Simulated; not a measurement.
# IAs4O6K, a composed functional: a self-consistent calculation at fixed positions

Program: an electronic-structure code (development build), plane waves with its own PAW datasets. The cell is disordered. It was generated, and needn't be a real material.

## Input

Lengths are in Å, energies in eV and positions fractional. Keys for the starting density, mixing and convergence are left out.

```yaml
crystal:
  lattice:
    - [6.295821, 0.198154, 0.400485]
    - [-0.488856, 6.40423, -0.589812]
    - [1.174749, -0.022011, 6.049314]
  atoms:
    - { symbol: I, position: [0.622425, 0.872216, 0.583943] }
    - { symbol: As, position: [0.301633, 0.304848, 0.196962] }
    - { symbol: As, position: [0.887518, 0.479808, 0.481447] }
    - { symbol: As, position: [0.160714, 0.700525, 0.739993] }
    - { symbol: As, position: [0.154982, 0.908939, 0.356989] }
    - { symbol: O, position: [0.660182, 0.510747, 0.876997] }
    - { symbol: O, position: [0.488952, 0.489095, 0.476468] }
    - { symbol: O, position: [0.506681, 0.261023, 0.720767] }
    - { symbol: O, position: [0.591294, 0.67081, 0.201535] }
    - { symbol: O, position: [0.33285, 0.64864, 0.04555] }
    - { symbol: O, position: [0.932047, 0.635599, 0.119428] }
    - { symbol: K, position: [0.826136, 0.102208, 0.054019] }
kpoints:
  mp_grid: { grid: [3, 3, 3], shift: [0.5, 0.5, 0.5] }
magnetization:
  spin_polarized: false
scf:
  occupations: { method: cold, width: 0.0746 }
  lower_state_search: "off"
hamiltonian:
  pseudopotentials: { kind: paw }
  xc:
    exchange: { pbe: { weight: 1.0, kappa: 0.852, mu: 0.1498 } }
    correlation: { pbe: { weight: 1.0, beta: 0.0786 } }
basis:
  ecutwfc: 420
```

## Result

- Free energy: -31579.4639 eV per cell, -2631.6220 eV per atom (its zero depends on the PAW datasets)
- Energy extrapolated to zero smearing: -31579.4626 eV per cell
- Valence electrons: 122
- k-points at the start of the run: 14
- Spin: not polarised

Electrons near each atom are the smooth valence density's integral over a sphere (radii in Å: I 1.40, As 1.40, O 0.95, K 1.40). The spheres may overlap, only waves up to 11 Å⁻¹ are summed, and the values aren't ionic charges.

| Atom | Electrons |
|---|---|
| I 1 | 14.88 |
| As 2 | 13.43 |
| As 3 | 13.48 |
| As 4 | 13.48 |
| As 5 | 13.51 |
| O 6 | 5.20 |
| O 7 | 5.24 |
| O 8 | 5.20 |
| O 9 | 5.18 |
| O 10 | 5.25 |
| O 11 | 5.26 |
| K 12 | 7.80 |

Long-wave Fourier components of the smooth valence density, as the integral over the cell of the density times exp(-iG·r), in electrons:

| h k l | d, Å | Re | Im |
|---|---|---|---|
| 0 1 0 | 6.410 | -15.7 | 19.9 |
| 1 0 0 | 6.106 | -3.22 | -4.30 |
| 0 0 1 | 5.934 | -14.8 | -8.42 |
| 1 0 1 | 4.909 | -11.3 | -12.6 |
| 0 1 -1 | 4.585 | 7.24 | -7.79 |
| 1 -1 0 | 4.475 | -1.20 | -9.24 |
| 1 1 0 | 4.369 | 2.36 | 4.46 |
| 0 1 1 | 4.156 | -13.0 | -9.84 |
| 1 -1 1 | 4.102 | 5.67 | -13.7 |
| 1 0 -1 | 3.808 | 9.32 | 1.40 |
| 1 1 1 | 3.721 | 0.88 | 15.3 |
| 1 1 -1 | 3.346 | 19.7 | 6.61 |
| 1 -1 -1 | 3.207 | 9.72 | 27.3 |
| 0 2 0 | 3.205 | -0.88 | 6.30 |

This state isn't known to be the ground state.
